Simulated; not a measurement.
# Si4Ta4Rh4, PBE: a self-consistent calculation at fixed positions

Program: an electronic-structure code (development build), plane waves with its own PAW datasets. The cell is strained, with displaced atoms. It was generated, and needn't be a real material.

## Input

Lengths are in Å, energies in eV and positions fractional. Keys for the starting density, mixing and convergence are left out.

```yaml
crystal:
  lattice:
    - [6.452719, 0.000347, 0.000132]
    - [0.000204, 3.797078, -0.000324]
    - [0.000152, -0.000632, 7.396846]
  atoms:
    - { symbol: Si, position: [0.753414, 0.253065, 0.632059] }
    - { symbol: Si, position: [0.685259, 0.756956, 0.142564] }
    - { symbol: Si, position: [0.308055, 0.254601, 0.911201] }
    - { symbol: Si, position: [0.220212, 0.779014, 0.345221] }
    - { symbol: Ta, position: [0.031595, 0.291983, 0.163812] }
    - { symbol: Ta, position: [0.501539, 0.783923, 0.672581] }
    - { symbol: Ta, position: [0.523703, 0.224981, 0.338739] }
    - { symbol: Ta, position: [0.963945, 0.805856, 0.847507] }
    - { symbol: Rh, position: [0.159698, 0.204341, 0.56563] }
    - { symbol: Rh, position: [0.37281, 0.795589, 0.074795] }
    - { symbol: Rh, position: [0.643954, 0.267032, 0.950331] }
    - { symbol: Rh, position: [0.849414, 0.774295, 0.442527] }
kpoints:
  mp_grid: { grid: [3, 5, 3], shift: [0.0, 0.0, 0.5] }
magnetization:
  spin_polarized: false
scf:
  occupations: { method: fermi_dirac }
  lower_state_search: "off"
hamiltonian:
  pseudopotentials: { kind: paw }
  xc: pbe
basis:
  ecutwfc: 420
```

## Result

- Free energy: -67890.1414 eV per cell, -5657.5118 eV per atom (its zero depends on the PAW datasets)
- Energy extrapolated to zero smearing: -67890.0644 eV per cell
- Valence electrons: 136
- k-points at the start of the run: 23
- Spin: not polarised

Electrons near each atom are the smooth valence density's integral over a sphere (radii in Å: Si 1.40, Ta 1.40, Rh 1.40). The spheres may overlap, only waves up to 11 Å⁻¹ are summed, and the values aren't ionic charges.

| Atom | Electrons |
|---|---|
| Si 1 | 4.10 |
| Si 2 | 4.51 |
| Si 3 | 4.34 |
| Si 4 | 4.16 |
| Ta 5 | 11.17 |
| Ta 6 | 11.19 |
| Ta 7 | 11.29 |
| Ta 8 | 11.01 |
| Rh 9 | 16.39 |
| Rh 10 | 17.18 |
| Rh 11 | 16.87 |
| Rh 12 | 16.58 |

Long-wave Fourier components of the smooth valence density, as the integral over the cell of the density times exp(-iG·r), in electrons:

| h k l | d, Å | Re | Im |
|---|---|---|---|
| 0 0 1 | 7.397 | 1.66 | -2.70 |
| 1 0 0 | 6.453 | -4.98 | 2.61 |
| 1 0 1 | 4.863 | -15.6 | 1.33 |
| 1 0 -1 | 4.862 | -10.9 | -0.64 |
| 0 1 0 | 3.797 | 11.9 | -0.48 |
| 0 0 2 | 3.698 | 20.3 | -2.96 |
| 0 1 -1 | 3.378 | -1.07 | -3.65 |
| 0 1 1 | 3.378 | -6.93 | 1.70 |
| 1 1 0 | 3.273 | -4.24 | -3.67 |
| 1 -1 0 | 3.272 | 2.59 | -3.72 |
| 2 0 0 | 3.226 | 10.9 | -1.71 |
| 1 0 2 | 3.209 | -23.6 | 4.40 |
| 1 0 -2 | 3.209 | 23.7 | -0.41 |
| 1 1 -1 | 2.993 | 23.4 | -4.66 |

This state isn't known to be the ground state.
